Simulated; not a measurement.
# O2C8Br4Cu2Co, PBE: a self-consistent calculation at fixed positions

Program: an electronic-structure code (development build), plane waves with its own PAW datasets. The cell is a crystal's, with a point defect. It was generated, and needn't be a real material.

## Input

Lengths are in Å, energies in eV and positions fractional. Keys for the starting density, mixing and convergence are left out.

```yaml
crystal:
  lattice:
    - [0.005505, 6.65313, 0.001137]
    - [6.834428, -3.320912, -0.003737]
    - [-2.017613, 3.323538, -7.924705]
  atoms:
    - { symbol: O, position: [0.875667, 0.863892, 0.115537] }
    - { symbol: O, position: [0.125634, 0.130419, 0.881978] }
    - { symbol: C, position: [0.856169, 0.998471, 0.292218] }
    - { symbol: C, position: [0.151469, 0.998031, 0.705866] }
    - { symbol: C, position: [0.757477, 0.650243, 0.129284] }
    - { symbol: C, position: [0.239771, 0.345355, 0.867976] }
    - { symbol: C, position: [0.750776, 0.898832, 0.021439] }
    - { symbol: C, position: [0.875855, 0.10211, 0.977114] }
    - { symbol: C, position: [0.243964, 0.100379, 0.974864] }
    - { symbol: C, position: [0.123993, 0.906389, 0.022538] }
    - { symbol: Br, position: [0.143614, 0.621146, 0.326368] }
    - { symbol: Br, position: [0.853145, 0.370678, 0.670917] }
    - { symbol: Cu, position: [0.246817, 0.498489, 0.502251] }
    - { symbol: Cu, position: [0.754058, 0.507356, 0.496502] }
    - { symbol: Br, position: [0.457338, 0.253874, 0.341243] }
    - { symbol: Br, position: [0.542766, 0.746603, 0.657118] }
    - { symbol: Co, position: [0.141442, 0.60033, 0.890135] }
kpoints:
  mp_grid: { grid: [3, 3, 3], shift: [0.0, 0.5, 0.5] }
magnetization:
  spin_polarized: false
scf:
  occupations: { method: fermi_dirac }
  lower_state_search: "off"
hamiltonian:
  pseudopotentials: { kind: paw }
  xc: pbe
basis:
  ecutwfc: 420
```

## Result

- Free energy: -32610.1612 eV per cell, -1918.2448 eV per atom (its zero depends on the PAW datasets)
- Energy extrapolated to zero smearing: -32609.8354 eV per cell
- Valence electrons: 127
- k-points at the start of the run: 14
- Spin: not polarised

Electrons near each atom are the smooth valence density's integral over a sphere (radii in Å: O 0.95, C 1.06, Br 1.40, Cu 1.40, Co 1.39). The spheres may overlap, only waves up to 11 Å⁻¹ are summed, and the values aren't ionic charges.

| Atom | Electrons |
|---|---|
| O 1 | 6.04 |
| O 2 | 6.07 |
| C 3 | 3.34 |
| C 4 | 3.36 |
| C 5 | 3.39 |
| C 6 | 3.46 |
| C 7 | 3.82 |
| C 8 | 3.84 |
| C 9 | 4.04 |
| C 10 | 4.05 |
| Br 11 | 6.05 |
| Br 12 | 6.02 |
| Cu 13 | 18.36 |
| Cu 14 | 18.34 |
| Br 15 | 6.01 |
| Br 16 | 6.04 |
| Co 17 | 16.02 |

Long-wave Fourier components of the smooth valence density, as its integral over the cell times exp(-iG·r), in electrons:

| h k l | d, Å | Re | Im |
|---|---|---|---|
| 0 0 1 | 7.926 | -10.5 | 10.1 |
| 0 1 0 | 6.626 | -35.1 | 9.64 |
| 0 1 -1 | 5.842 | 38.3 | 13.7 |
| 1 0 0 | 5.785 | 23.2 | -12.0 |
| 1 -1 1 | 5.777 | -1.92 | -6.61 |
| 1 0 1 | 5.377 | 31.7 | -2.95 |
| 1 -1 0 | 5.373 | 2.52 | 3.65 |
| 0 1 1 | 4.560 | 40.1 | -0.87 |
| 1 0 -1 | 4.188 | 3.72 | -14.0 |
| 1 -1 2 | 4.184 | 1.13 | -12.5 |
| 0 0 2 | 3.963 | 33.5 | 14.1 |
| 0 1 -2 | 3.844 | -33.3 | 13.3 |
| 1 1 0 | 3.762 | -2.79 | 13.5 |
| 1 -2 1 | 3.756 | 8.17 | 11.7 |

This state isn't known to be the ground state.
